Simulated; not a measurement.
# CoNb2Pb2, a composed functional: a self-consistent calculation at fixed positions

Program: an electronic-structure code (development build), plane waves with its own PAW datasets. The cell is a crystal's, with a point defect. It was generated, and needn't be a real material.

## Input

Lengths are in Å, energies in eV and positions fractional. Keys for the starting density, mixing and convergence are left out.

```yaml
crystal:
  lattice:
    - [-2.929452, -0.002081, 2.980769]
    - [3.075224, 0.000379, 3.126541]
    - [0.00246, 5.988279, -0.001702]
  atoms:
    - { symbol: Co, position: [0.465572, 0.507531, 0.998104] }
    - { symbol: Nb, position: [0.005146, 0.977262, 0.998721] }
    - { symbol: Nb, position: [0.461445, 0.507375, 0.504737] }
    - { symbol: Pb, position: [0.985254, 0.494121, 0.239702] }
    - { symbol: Pb, position: [0.515669, 0.023884, 0.745308] }
kpoints:
  mp_grid: { grid: [4, 4, 3], shift: [0.5, 0.5, 0.5] }
magnetization:
  spin_polarized: false
scf:
  occupations: { method: gaussian, width: 0.0132 }
  lower_state_search: "off"
hamiltonian:
  pseudopotentials: { kind: paw }
  xc: { exchange: r2scan, correlation: pbe }
basis:
  ecutwfc: 500
```

## Result

- Free energy: -38087.8381 eV per cell, -7617.5676 eV per atom (its zero depends on the PAW datasets)
- Energy extrapolated to zero smearing: -38087.8374 eV per cell
- Valence electrons: 71
- k-points at the start of the run: 24
- Spin: not polarised

Electrons near each atom are the smooth valence density's integral over a sphere (radii in Å: Co 1.39, Nb 1.40, Pb 1.40). The spheres may overlap, only waves up to 11 Å⁻¹ are summed, and the values aren't ionic charges.

| Atom | Electrons |
|---|---|
| Co 1 | 16.77 |
| Nb 2 | 11.45 |
| Nb 3 | 11.35 |
| Pb 4 | 12.69 |
| Pb 5 | 12.64 |

Long-wave Fourier components of the smooth valence density, as its integral over the cell times exp(-iG·r), in electrons:

| h k l | d, Å | Re | Im |
|---|---|---|---|
| 0 0 1 | 5.988 | 16.1 | 0.61 |
| 0 1 0 | 4.385 | -14.8 | 0.55 |
| 1 0 0 | 4.179 | -13.8 | -3.69 |
| 0 1 1 | 3.538 | 2.23 | 18.5 |
| 0 1 -1 | 3.538 | 0.29 | -15.6 |
| 1 0 -1 | 3.428 | 2.76 | 15.9 |
| 1 0 1 | 3.425 | 2.80 | -18.5 |
| 1 1 0 | 3.051 | 11.1 | 5.17 |
| 1 -1 0 | 3.000 | 10.3 | 3.23 |
| 0 0 2 | 2.994 | 11.1 | -1.38 |
| 1 1 -1 | 2.719 | 14.2 | 0.90 |
| 1 1 1 | 2.718 | 9.04 | 1.93 |
| 1 -1 -1 | 2.683 | 11.5 | 0.04 |
| 1 -1 1 | 2.681 | 11.2 | 0.76 |

This state isn't known to be the ground state.
